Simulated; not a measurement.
# I6Cs2TeBe, a composed functional: a self-consistent calculation at fixed positions

Program: an electronic-structure code (development build), plane waves with its own PAW datasets. The cell is a crystal's, with a point defect. It was generated, and needn't be a real material.

## Input

Lengths are in Å, energies in eV and positions fractional. Keys for the starting density, mixing and convergence are left out.

```yaml
crystal:
  lattice:
    - [-0.08167, 5.883715, 6.10705]
    - [5.670667, 0.084442, 5.940938]
    - [5.561234, 5.608171, 0.193874]
  atoms:
    - { symbol: I, position: [0.751101, 0.256029, 0.249461] }
    - { symbol: I, position: [0.251964, 0.771339, 0.244227] }
    - { symbol: I, position: [0.249472, 0.744323, 0.754407] }
    - { symbol: I, position: [0.735728, 0.267356, 0.74928] }
    - { symbol: I, position: [0.248764, 0.247248, 0.74418] }
    - { symbol: I, position: [0.747369, 0.737726, 0.262224] }
    - { symbol: Cs, position: [0.240727, 0.265331, 0.2265] }
    - { symbol: Cs, position: [0.75366, 0.75497, 0.747705] }
    - { symbol: Te, position: [0.01065, 0.980001, 0.015584] }
    - { symbol: Be, position: [0.488496, 0.427223, 0.517994] }
kpoints:
  mp_grid: { grid: [2, 2, 2], shift: [0, 0, 0] }
magnetization:
  spin_polarized: false
scf:
  occupations: { method: fermi_dirac, width: 0.0131 }
hamiltonian:
  pseudopotentials: { kind: paw }
  xc:
    exchange: hjs_pbesol
    correlation: pbesol
    exx: { coeff: 0.288, omega: 0.165 }
total_charge: -2
basis:
  ecutwfc: 420
```

## Result

The hybrid ran on the mesh above. Its free energy and density were then corrected to a 3×3×3 mesh, by adding the change that a PBEsol run showed between the two meshes.

- Free energy: -63024.9439 eV per cell, -6302.4944 eV per atom (its zero depends on the PAW datasets)
- Valence electrons: 140
- k-points at the start of the run: 8
- Spin: not polarised

Electrons near each atom are the smooth valence density's integral over a sphere (radii in Å: I 1.40, Cs 1.40, Te 1.40, Be 1.31). The spheres may overlap, only waves up to 11 Å⁻¹ are summed, and the values aren't ionic charges.

| Atom | Electrons |
|---|---|
| I 1 | 15.21 |
| I 2 | 15.21 |
| I 3 | 15.19 |
| I 4 | 15.17 |
| I 5 | 15.21 |
| I 6 | 15.19 |
| Cs 7 | 6.71 |
| Cs 8 | 6.71 |
| Te 9 | 14.36 |
| Be 10 | 1.50 |

Long-wave Fourier components of the smooth valence density, as its integral over the cell times exp(-iG·r), in electrons:

| h k l | d, Å | Re | Im |
|---|---|---|---|
| 1 0 0 | 6.849 | 11.6 | -1.02 |
| 1 1 1 | 6.714 | 10.1 | -0.90 |
| 0 1 0 | 6.598 | 10.5 | 1.14 |
| 0 0 1 | 6.427 | 12.5 | -1.12 |
| 1 1 0 | 5.918 | 31.2 | -2.16 |
| 1 0 1 | 5.693 | 31.4 | -5.83 |
| 0 1 1 | 5.654 | 31.2 | -1.17 |
| 2 1 1 | 4.236 | -3.11 | -1.40 |
| 1 2 1 | 4.101 | -3.86 | -4.97 |
| 1 -1 0 | 4.082 | -3.09 | -6.66 |
| 1 0 -1 | 4.075 | -3.28 | -0.67 |
| 0 1 -1 | 3.982 | -3.53 | 3.80 |
| 1 1 2 | 3.946 | -3.55 | 1.96 |
| 2 1 0 | 3.609 | 9.18 | -0.31 |

This state isn't known to be the ground state.
